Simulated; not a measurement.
# HfLi2Sb6, r2SCAN: a self-consistent calculation at fixed positions

Program: an electronic-structure code (development build), plane waves with its own PAW datasets. The cell is a known structure type with other elements put in, then strained and with its atoms displaced. It was generated, and needn't be a real material.

## Input

Lengths are in Å, energies in eV and positions fractional. Keys for the starting density, mixing and convergence are left out.

```yaml
crystal:
  lattice:
    - [3.241891, 5.599106, -0.009714]
    - [-3.22659, 5.590272, -0.010115]
    - [0.000374, -0.010689, 5.996625]
  atoms:
    - { symbol: Hf, position: [0.032409, 0.998411, 0.007867] }
    - { symbol: Li, position: [0.301086, 0.342288, 0.470965] }
    - { symbol: Li, position: [0.67442, 0.668627, 0.513774] }
    - { symbol: Sb, position: [0.974775, 0.354287, 0.199655] }
    - { symbol: Sb, position: [0.691474, 0.999196, 0.222433] }
    - { symbol: Sb, position: [0.305092, 0.655224, 0.264739] }
    - { symbol: Sb, position: [0.626344, 0.352626, 0.74967] }
    - { symbol: Sb, position: [0.329914, 0.001129, 0.77823] }
    - { symbol: Sb, position: [0.050183, 0.639755, 0.719668] }
kpoints:
  mp_grid: { grid: [3, 3, 3], shift: [0.5, 0.5, 0.0] }
magnetization:
  spin_polarized: false
scf:
  occupations: { method: fermi_dirac, width: 0.0327 }
  lower_state_search: "off"
hamiltonian:
  pseudopotentials: { kind: paw }
  xc: r2scan
basis:
  ecutwfc: 500
```

## Result

- Free energy: -55133.9220 eV per cell, -6125.9913 eV per atom (its zero depends on the PAW datasets)
- Energy extrapolated to zero smearing: -55133.9164 eV per cell
- Valence electrons: 122
- k-points at the start of the run: 14
- Spin: not polarised

Electrons near each atom are the smooth valence density's integral over a sphere (radii in Å: Hf 1.40, Li 1.40, Sb 1.40). The spheres may overlap, only waves up to 11 Å⁻¹ are summed, and the values aren't ionic charges.

| Atom | Electrons |
|---|---|
| Hf 1 | 24.79 |
| Li 2 | 3.39 |
| Li 3 | 2.98 |
| Sb 4 | 13.24 |
| Sb 5 | 13.10 |
| Sb 6 | 13.19 |
| Sb 7 | 12.98 |
| Sb 8 | 13.27 |
| Sb 9 | 13.09 |

Long-wave Fourier components of the smooth valence density, as its integral over the cell times exp(-iG·r), in electrons:

| h k l | d, Å | Re | Im |
|---|---|---|---|
| 0 0 1 | 5.997 | 22.9 | -0.99 |
| 1 0 0 | 5.607 | 21.2 | -8.89 |
| 1 1 0 | 5.595 | 22.8 | 1.54 |
| 0 1 0 | 5.593 | 15.1 | 0.37 |
| 1 0 -1 | 4.099 | 16.4 | 4.51 |
| 1 1 -1 | 4.098 | 17.4 | -8.08 |
| 0 1 -1 | 4.094 | 25.7 | -3.16 |
| 1 0 1 | 4.092 | 27.7 | -8.17 |
| 0 1 1 | 4.086 | 27.4 | -6.82 |
| 1 1 1 | 4.083 | 21.2 | -9.96 |
| 2 1 0 | 3.235 | -3.21 | -8.16 |
| 1 -1 0 | 3.234 | -7.74 | -3.14 |
| 1 2 0 | 3.227 | -6.14 | -4.46 |
| 0 0 2 | 2.998 | -28.6 | -8.30 |

This state isn't known to be the ground state.
